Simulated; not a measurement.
# PbPdGd, PBE: a self-consistent calculation at fixed positions

Program: an electronic-structure code (development build), plane waves with its own PAW datasets. The cell is a known structure type with other elements put in, then strained and with its atoms displaced. It was generated, and needn't be a real material.

## Input

Lengths are in Å, energies in eV and positions fractional. Keys for the starting density, mixing and convergence are left out.

```yaml
crystal:
  lattice:
    - [0.001661, 3.351901, 3.350259]
    - [3.346201, 0.003797, 3.348123]
    - [3.349008, 3.352571, 0.000991]
  atoms:
    - { symbol: Pb, position: [0.914863, 0.970048, 0.061493] }
    - { symbol: Pd, position: [0.260347, 0.317473, 0.20961] }
    - { symbol: Gd, position: [0.376764, 0.572723, 0.53956] }
kpoints:
  mp_grid: { grid: [5, 5, 5], shift: [0.5, 0.5, 0.5] }
magnetization:
  spin_polarized: false
scf:
  occupations: { method: fermi_dirac }
  lower_state_search: "off"
hamiltonian:
  pseudopotentials: { kind: paw }
  xc: pbe
basis:
  ecutwfc: 420
```

## Result

- Free energy: -28205.4355 eV per cell, -9401.8118 eV per atom (its zero depends on the PAW datasets)
- Energy extrapolated to zero smearing: -28205.0085 eV per cell
- Valence electrons: 50
- k-points at the start of the run: 63
- Spin: not polarised

Electrons near each atom are the smooth valence density's integral over a sphere (radii in Å: Pb 1.40, Pd 1.40, Gd 1.40). The spheres may overlap, only waves up to 11 Å⁻¹ are summed, and the values aren't ionic charges.

| Atom | Electrons |
|---|---|
| Pb 1 | 12.25 |
| Pd 2 | 17.54 |
| Gd 3 | 15.96 |

Long-wave Fourier components of the smooth valence density, as its integral over the cell times exp(-iG·r), in electrons:

| h k l | d, Å | Re | Im |
|---|---|---|---|
| 1 1 1 | 3.869 | -0.52 | 15.6 |
| 0 0 1 | 3.868 | -0.06 | -13.7 |
| 1 0 0 | 3.867 | -1.90 | -17.8 |
| 0 1 0 | 3.863 | -7.77 | -5.20 |
| 1 0 1 | 3.350 | 5.74 | 4.61 |
| 1 1 0 | 3.349 | 6.03 | 15.0 |
| 0 1 1 | 3.347 | 4.43 | -6.93 |
| 2 1 1 | 2.370 | 18.0 | 7.76 |
| 1 1 2 | 2.369 | 23.0 | -1.59 |
| 1 0 -1 | 2.368 | 16.5 | 8.63 |
| 0 1 -1 | 2.367 | 19.9 | -4.51 |
| 1 2 1 | 2.367 | 19.8 | -6.04 |
| 1 -1 0 | 2.366 | 16.6 | 13.0 |
| 2 1 2 | 2.021 | -2.15 | -9.17 |

This state isn't known to be the ground state.
